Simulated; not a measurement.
# Ga4La4, PBE: a self-consistent calculation at fixed positions

Program: an electronic-structure code (development build), plane waves with its own PAW datasets. The cell is a known structure type with other elements put in, at an estimated volume. It was generated, and needn't be a real material.

## Input

Lengths are in Å, energies in eV and positions fractional. Keys for the starting density, mixing and convergence are left out.

```yaml
crystal:
  lattice:
    - [0.0, 4.435577, 0.0]
    - [4.435577, 0.0, 0.0]
    - [2.217789, 2.217789, -11.797603]
  atoms:
    - { symbol: Ga, position: [0.335, 0.335, 0.33] }
    - { symbol: Ga, position: [0.085, 0.585, 0.83] }
    - { symbol: Ga, position: [0.415, 0.915, 0.17] }
    - { symbol: Ga, position: [0.665, 0.665, 0.67] }
    - { symbol: La, position: [0.199, 0.199, 0.602] }
    - { symbol: La, position: [0.949, 0.449, 0.102] }
    - { symbol: La, position: [0.551, 0.051, 0.898] }
    - { symbol: La, position: [0.801, 0.801, 0.398] }
kpoints:
  mp_grid: { grid: [4, 4, 2], shift: [0.5, 0.5, 0.0] }
magnetization:
  spin_polarized: false
scf:
  occupations: { method: fermi_dirac, width: 0.1145 }
  lower_state_search: "off"
hamiltonian:
  pseudopotentials: { kind: paw }
  xc: pbe
basis:
  ecutwfc: 420
```

## Result

- Free energy: -40137.0280 eV per cell, -5017.1285 eV per atom (its zero depends on the PAW datasets)
- Energy extrapolated to zero smearing: -40136.8164 eV per cell
- Valence electrons: 96
- k-points at the start of the run: 12
- Spin: not polarised

Electrons near each atom are the smooth valence density's integral over a sphere (radii in Å: Ga 1.40, La 1.40). The spheres may overlap, only waves up to 11 Å⁻¹ are summed, and the values aren't ionic charges.

| Atom | Electrons |
|---|---|
| Ga 1 | 11.93 |
| Ga 2 | 11.93 |
| Ga 3 | 11.93 |
| Ga 4 | 11.93 |
| La 5 | 8.21 |
| La 6 | 8.21 |
| La 7 | 8.21 |
| La 8 | 8.21 |

Long-wave Fourier components of the smooth valence density, as its integral over the cell times exp(-iG·r), in electrons:

| h k l | d, Å | Re | Im |
|---|---|---|---|
| 0 0 2 | 5.899 | -15.8 | 0.00 |
| 0 1 0 | 4.359 | -6.86 | 6.86 |
| 0 1 1 | 4.359 | -6.86 | -6.86 |
| 1 0 0 | 4.359 | -6.86 | -6.86 |
| 1 0 1 | 4.359 | -6.86 | 6.86 |
| 0 1 2 | 3.864 | 11.3 | -11.3 |
| 0 1 -1 | 3.864 | 11.3 | 11.3 |
| 1 0 2 | 3.864 | 11.3 | 11.3 |
| 1 0 -1 | 3.864 | 11.3 | -11.3 |
| 0 1 3 | 3.232 | 0.25 | 0.25 |
| 0 1 -2 | 3.232 | 0.24 | -0.24 |
| 1 0 3 | 3.232 | 0.25 | -0.25 |
| 1 0 -2 | 3.232 | 0.24 | 0.24 |
| 1 1 0 | 3.031 | -30.5 | 0.00 |

This state isn't known to be the ground state.
